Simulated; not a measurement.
# Ru3LuB2, PBE: a self-consistent calculation at fixed positions

Program: an electronic-structure code (development build), plane waves with its own PAW datasets. The cell is strained, with displaced atoms. It was generated, and needn't be a real material.

## Input

Lengths are in Å, energies in eV and positions fractional. Keys for the starting density, mixing and convergence are left out.

```yaml
crystal:
  lattice:
    - [2.735002, 4.8164, 0.025505]
    - [-2.793778, 4.850335, 0.01856]
    - [0.003851, 0.014107, 3.038914]
  atoms:
    - { symbol: Ru, position: [0.506545, 0.486951, 0.469434] }
    - { symbol: Ru, position: [0.518794, 0.994131, 0.42485] }
    - { symbol: Ru, position: [0.998883, 0.584222, 0.51639] }
    - { symbol: Lu, position: [0.039927, 0.95543, 0.074434] }
    - { symbol: B, position: [0.345367, 0.341611, 0.017858] }
    - { symbol: B, position: [0.690635, 0.670326, 0.021624] }
kpoints:
  mp_grid: { grid: [4, 4, 6], shift: [0.0, 0.5, 0.5] }
magnetization:
  spin_polarized: false
scf:
  occupations: { method: fermi_dirac }
  lower_state_search: "off"
hamiltonian:
  pseudopotentials: { kind: paw }
  xc: pbe
basis:
  ecutwfc: 420
```

## Result

- Free energy: -32681.3658 eV per cell, -5446.8943 eV per atom (its zero depends on the PAW datasets)
- Energy extrapolated to zero smearing: -32681.2903 eV per cell
- Valence electrons: 79
- k-points at the start of the run: 48
- Spin: not polarised

Electrons near each atom are the smooth valence density's integral over a sphere (radii in Å: Ru 1.40, Lu 1.40, B 1.15). The spheres may overlap, only waves up to 11 Å⁻¹ are summed, and the values aren't ionic charges.

| Atom | Electrons |
|---|---|
| Ru 1 | 15.49 |
| Ru 2 | 15.56 |
| Ru 3 | 15.66 |
| Lu 4 | 23.10 |
| B 5 | 3.16 |
| B 6 | 3.17 |

Long-wave Fourier components of the smooth valence density, as its integral over the cell times exp(-iG·r), in electrons:

| h k l | d, Å | Re | Im |
|---|---|---|---|
| 1 1 0 | 4.833 | 7.59 | 9.10 |
| 0 1 0 | 4.824 | 6.83 | 12.0 |
| 1 0 0 | 4.774 | 5.48 | -2.86 |
| 0 0 1 | 3.039 | -9.71 | -13.6 |
| 1 2 0 | 2.799 | 4.46 | -3.96 |
| 2 1 0 | 2.769 | 10.2 | -1.61 |
| 1 -1 0 | 2.764 | 8.71 | -12.8 |
| 1 1 1 | 2.583 | 19.4 | -9.95 |
| 0 1 1 | 2.574 | 21.7 | -9.46 |
| 1 0 1 | 2.571 | 18.4 | -5.06 |
| 0 1 -1 | 2.569 | 18.5 | 9.59 |
| 1 1 -1 | 2.562 | 18.9 | 0.94 |
| 1 0 -1 | 2.556 | 20.7 | -4.06 |
| 2 2 0 | 2.417 | 32.9 | -5.93 |

This state isn't known to be the ground state.
